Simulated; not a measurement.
# SCe8, r2SCAN: a self-consistent calculation at fixed positions

Program: an electronic-structure code (development build), plane waves with its own PAW datasets. The cell is a known structure type with other elements put in, then strained and with its atoms displaced. It was generated, and needn't be a real material.

## Input

Lengths are in Å, energies in eV and positions fractional. Keys for the starting density, mixing and convergence are left out.

```yaml
crystal:
  lattice:
    - [9.630648, 0.050008, -0.063517]
    - [-4.772016, 8.310429, 0.067835]
    - [-0.026021, 0.017065, 3.920011]
  atoms:
    - { symbol: S, position: [0.995628, 0.997873, 0.570069] }
    - { symbol: Ce, position: [0.609309, 0.975296, 0.470052] }
    - { symbol: Ce, position: [0.399812, 0.370451, 0.532904] }
    - { symbol: Ce, position: [0.990467, 0.630797, 0.560478] }
    - { symbol: Ce, position: [0.34615, 0.647077, 0.132196] }
    - { symbol: Ce, position: [0.702515, 0.320529, 0.973777] }
    - { symbol: Ce, position: [0.279344, 0.991531, 0.041687] }
    - { symbol: Ce, position: [0.780927, 0.746367, 0.107039] }
    - { symbol: Ce, position: [0.038148, 0.296533, 0.009388] }
kpoints:
  mp_grid: { grid: [2, 2, 5], shift: [0.0, 0.0, 0.5] }
magnetization:
  spin_polarized: false
scf:
  occupations: { method: methfessel_paxton, width: 0.0551 }
  lower_state_search: standard
hamiltonian:
  pseudopotentials: { kind: paw }
  xc: r2scan
basis:
  ecutwfc: 500
```

## Result

- Free energy: -53622.8407 eV per cell, -5958.0934 eV per atom (its zero depends on the PAW datasets)
- Energy extrapolated to zero smearing: -53622.8399 eV per cell
- Valence electrons: 102
- k-points at the start of the run: 12
- Spin: not polarised

Electrons near each atom are the smooth valence density's integral over a sphere (radii in Å: S 1.32, Ce 1.40). The spheres may overlap, only waves up to 11 Å⁻¹ are summed, and the values aren't ionic charges.

| Atom | Electrons |
|---|---|
| S 1 | 5.25 |
| Ce 2 | 9.30 |
| Ce 3 | 9.28 |
| Ce 4 | 9.34 |
| Ce 5 | 9.37 |
| Ce 6 | 9.35 |
| Ce 7 | 9.25 |
| Ce 8 | 9.29 |
| Ce 9 | 9.28 |

Long-wave Fourier components of the smooth valence density, as its integral over the cell times exp(-iG·r), in electrons:

| h k l | d, Å | Re | Im |
|---|---|---|---|
| 1 0 0 | 8.376 | 0.50 | 0.15 |
| 0 1 0 | 8.335 | -2.24 | 1.67 |
| 1 -1 0 | 8.301 | -1.79 | -1.22 |
| 1 1 0 | 4.835 | -4.41 | 3.44 |
| 2 -1 0 | 4.815 | 4.86 | -5.59 |
| 1 -2 0 | 4.791 | -2.05 | -2.34 |
| 2 0 0 | 4.188 | -0.54 | 5.57 |
| 0 2 0 | 4.167 | -2.43 | 5.28 |
| 2 -2 0 | 4.150 | -3.40 | -0.20 |
| 0 0 1 | 3.920 | 6.72 | -5.82 |
| 1 -1 -1 | 3.566 | -9.59 | 0.68 |
| 1 0 -1 | 3.560 | 3.41 | -5.79 |
| 0 1 1 | 3.559 | 5.07 | -4.58 |
| 1 0 1 | 3.541 | 0.85 | 3.95 |

This state isn't known to be the ground state.
